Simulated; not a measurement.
# Sb4V, PBE with spin-orbit coupling: a self-consistent calculation at fixed positions

Program: an electronic-structure code (development build), plane waves with its own PAW datasets. The cell is a crystal's, with a point defect. It was generated, and needn't be a real material.

## Input

Lengths are in Å, energies in eV and positions fractional. Keys for the starting density, mixing and convergence are left out.

```yaml
crystal:
  lattice:
    - [-3.146874, 3.218201, 2.767569]
    - [3.156902, -3.195981, 2.753393]
    - [3.160131, 3.209237, -2.741734]
  atoms:
    - { symbol: Sb, position: [0.673322, 0.096071, 0.760253] }
    - { symbol: Sb, position: [0.162834, 0.348263, 0.496674] }
    - { symbol: Sb, position: [0.339551, 0.896854, 0.197935] }
    - { symbol: Sb, position: [0.837939, 0.658686, 0.514165] }
    - { symbol: V, position: [0.292403, 0.280934, 0.035622] }
kpoints:
  mp_grid: { grid: [4, 4, 4], shift: [0.5, 0.5, 0.0] }
magnetization:
  noncollinear: true
  spin_orbit: true
scf:
  occupations: { method: fermi_dirac, width: 0.0443 }
hamiltonian:
  pseudopotentials: { kind: paw_fr }
  xc: pbe
basis:
  ecutwfc: 420
```

## Result

- Free energy: -28858.1198 eV per cell, -5771.6240 eV per atom (its zero depends on the PAW datasets)
- Energy extrapolated to zero smearing: -28858.1070 eV per cell
- Valence electrons: 73
- k-points at the start of the run: 32
- Spin: spinor wavefunctions, with every site's spin moment under 0.01 μB

Electrons near each atom are the smooth valence density's integral over a sphere (radii in Å: Sb 1.40, V 1.40). The spheres may overlap, only waves up to 11 Å⁻¹ are summed, and the values aren't ionic charges.

| Atom | Electrons |
|---|---|
| Sb 1 | 13.23 |
| Sb 2 | 13.19 |
| Sb 3 | 13.28 |
| Sb 4 | 13.21 |
| V 5 | 12.30 |

Long-wave Fourier components of the smooth valence density, as its integral over the cell times exp(-iG·r), in electrons:

| h k l | d, Å | Re | Im |
|---|---|---|---|
| 0 0 1 | 4.515 | -8.27 | -0.98 |
| 1 -1 0 | 4.496 | -1.00 | 0.73 |
| 1 0 0 | 4.205 | -2.16 | -9.40 |
| 0 1 -1 | 4.171 | 4.55 | -8.97 |
| 0 1 0 | 4.165 | 3.52 | -9.26 |
| 1 0 -1 | 4.149 | 5.47 | -13.3 |
| 1 -1 1 | 3.214 | -9.22 | -3.25 |
| 1 -1 -1 | 3.159 | 4.16 | 0.07 |
| 1 1 -1 | 2.760 | 25.0 | -0.52 |
| 1 0 1 | 2.555 | -26.6 | -7.36 |
| 2 -1 0 | 2.545 | 14.3 | -6.69 |
| 0 1 -2 | 2.537 | -22.3 | -3.86 |
| 1 -2 1 | 2.533 | 15.7 | 7.22 |
| 0 1 1 | 2.532 | 15.8 | -5.30 |

A later search on this cell and these settings reached a state 2.6 meV per atom lower, so the state above isn't the ground state.
